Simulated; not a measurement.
# NiSnF6, PBE with spin-orbit coupling: a self-consistent calculation at fixed positions

Program: an electronic-structure code (development build), plane waves with its own PAW datasets. The cell matches entry 1537436 of the Crystallography Open Database, at 1.020 times its volume per atom.

## Input

Lengths are in Å, energies in eV and positions fractional. Keys for the starting density, mixing and convergence are left out.

```yaml
crystal:
  lattice:
    - [2.592861, 4.490964, 0.0]
    - [-2.592861, 4.490964, 0.0]
    - [-2.592861, 1.496985, 4.617698]
  atoms:
    - { symbol: Ni, position: [0.5, 0.0, 0.5], spin: 2, spin_axis: [0.84965, -0.38714, 0.35808] }
    - { symbol: Sn, position: [0.0, 0.0, 0.0] }
    - { symbol: F, position: [0.421, 0.56, 0.249] }
    - { symbol: F, position: [0.019, 0.172, 0.249] }
    - { symbol: F, position: [0.809, 0.77, 0.249] }
    - { symbol: F, position: [0.579, 0.44, 0.751] }
    - { symbol: F, position: [0.981, 0.828, 0.751] }
    - { symbol: F, position: [0.191, 0.23, 0.751] }
kpoints:
  mp_grid: { grid: [4, 5, 4], shift: [0.0, 0.5, 0.5] }
magnetization:
  noncollinear: true
  spin_orbit: true
scf:
  occupations: { method: fermi_dirac }
hamiltonian:
  pseudopotentials: { kind: paw_fr }
  xc: pbe
basis:
  ecutwfc: 420
```

## Result

- Free energy: -16715.1616 eV per cell, -2089.3952 eV per atom (its zero depends on the PAW datasets)
- Energy extrapolated to zero smearing: -16715.1604 eV per cell
- Valence electrons: 74
- k-points at the start of the run: 40
- Spin: spinor wavefunctions
- Total spin moment of the cell: about (1.7, -0.8, 0.7) μB

Electrons near each atom are the smooth valence density's integral over a sphere (radii in Å: Ni 1.38, Sn 1.40, F 0.96). The spheres may overlap, only waves up to 11 Å⁻¹ are summed, and the values aren't ionic charges. The spin moments are the program's own, under a smooth weight round each atom that overlaps its neighbours', so an atom can show some of a neighbour's spin and they needn't add up to the total.

| Atom | Electrons | Spin moment (x, y, z), μB |
|---|---|---|
| Ni 1 | 16.46 | 1.41, -0.64, 0.59 |
| Sn 2 | 12.91 | 0.01, 0.00, 0.00 |
| F 3 | 6.69 | 0.05, -0.02, 0.02 |
| F 4 | 6.69 | 0.05, -0.02, 0.02 |
| F 5 | 6.69 | 0.05, -0.02, 0.02 |
| F 6 | 6.69 | 0.05, -0.02, 0.02 |
| F 7 | 6.69 | 0.05, -0.02, 0.02 |
| F 8 | 6.69 | 0.05, -0.02, 0.02 |

Long-wave Fourier components of the smooth valence density, as its integral over the cell times exp(-iG·r), in electrons:

| h k l | d, Å | Re | Im |
|---|---|---|---|
| 0 0 1 | 4.618 | -4.71 | 0.00 |
| 0 1 1 | 4.272 | 0.93 | 0.00 |
| 1 0 0 | 4.272 | 0.93 | 0.00 |
| 1 1 0 | 4.272 | 0.93 | 0.00 |
| 0 1 0 | 3.768 | 19.8 | 0.00 |
| 1 0 -1 | 3.768 | 19.8 | 0.00 |
| 1 1 1 | 3.768 | 19.8 | 0.00 |
| 1 1 -1 | 2.743 | 23.7 | 0.00 |
| 0 1 2 | 2.743 | 23.7 | 0.00 |
| 1 0 1 | 2.743 | 23.7 | 0.00 |
| 1 -1 -1 | 2.593 | 6.25 | 0.00 |
| 1 2 1 | 2.593 | 6.25 | 0.00 |
| 2 1 0 | 2.593 | 6.25 | 0.00 |
| 0 1 -1 | 2.358 | -9.85 | 0.00 |

This state isn't known to be the ground state.
